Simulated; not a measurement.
# CeS2K, r2SCAN: a self-consistent calculation at fixed positions

Program: an electronic-structure code (development build), plane waves with its own PAW datasets. The cell is a known structure type with other elements put in, at an estimated volume. It was generated, and needn't be a real material.

## Input

Lengths are in Å, energies in eV and positions fractional. Keys for the starting density, mixing and convergence are left out.

```yaml
crystal:
  lattice:
    - [2.105384, 3.64663, 0.0]
    - [-2.105384, 3.64663, 0.0]
    - [0.0, -2.431087, 7.548464]
  atoms:
    - { symbol: Ce, position: [0.5, 0.5, 0.5] }
    - { symbol: S, position: [0.2334, 0.2334, 0.7002] }
    - { symbol: S, position: [0.7666, 0.7666, 0.2998] }
    - { symbol: K, position: [0.0, 0.0, 0.0] }
kpoints:
  mp_grid: { grid: [5, 5, 3], shift: [0.0, 0.0, 0.5] }
magnetization:
  spin_polarized: false
scf:
  occupations: { method: cold, width: 0.0167 }
  lower_state_search: standard
hamiltonian:
  pseudopotentials: { kind: paw }
  xc: r2scan
basis:
  ecutwfc: 500
```

## Result

- Free energy: -9951.8005 eV per cell, -2487.9501 eV per atom (its zero depends on the PAW datasets)
- Energy extrapolated to zero smearing: -9951.8004 eV per cell
- Valence electrons: 33
- k-points at the start of the run: 24
- Spin: not polarised

Electrons near each atom are the smooth valence density's integral over a sphere (radii in Å: Ce 1.40, S 1.32, K 1.40). The spheres may overlap, only waves up to 11 Å⁻¹ are summed, and the values aren't ionic charges.

| Atom | Electrons |
|---|---|
| Ce 1 | 9.25 |
| S 2 | 5.38 |
| S 3 | 5.38 |
| K 4 | 7.82 |

Long-wave Fourier components of the smooth valence density, as its integral over the cell times exp(-iG·r), in electrons:

| h k l | d, Å | Re | Im |
|---|---|---|---|
| 0 0 1 | 7.548 | -5.41 | 0.00 |
| 0 0 2 | 3.774 | 6.22 | 0.00 |
| 0 1 0 | 3.600 | 0.70 | 0.00 |
| 1 0 0 | 3.600 | 0.70 | 0.00 |
| 1 1 -1 | 3.600 | 0.70 | 0.00 |
| 0 1 -1 | 3.471 | 4.74 | 0.00 |
| 1 0 -1 | 3.471 | 4.74 | 0.00 |
| 1 1 0 | 3.471 | 4.74 | 0.00 |
| 0 1 1 | 3.066 | 15.0 | 0.00 |
| 1 0 1 | 3.066 | 15.0 | 0.00 |
| 1 1 -2 | 3.066 | 15.0 | 0.00 |
| 0 1 -2 | 2.840 | 3.04 | 0.00 |
| 1 0 -2 | 2.840 | 3.04 | 0.00 |
| 1 1 1 | 2.840 | 3.04 | 0.00 |

This state isn't known to be the ground state.
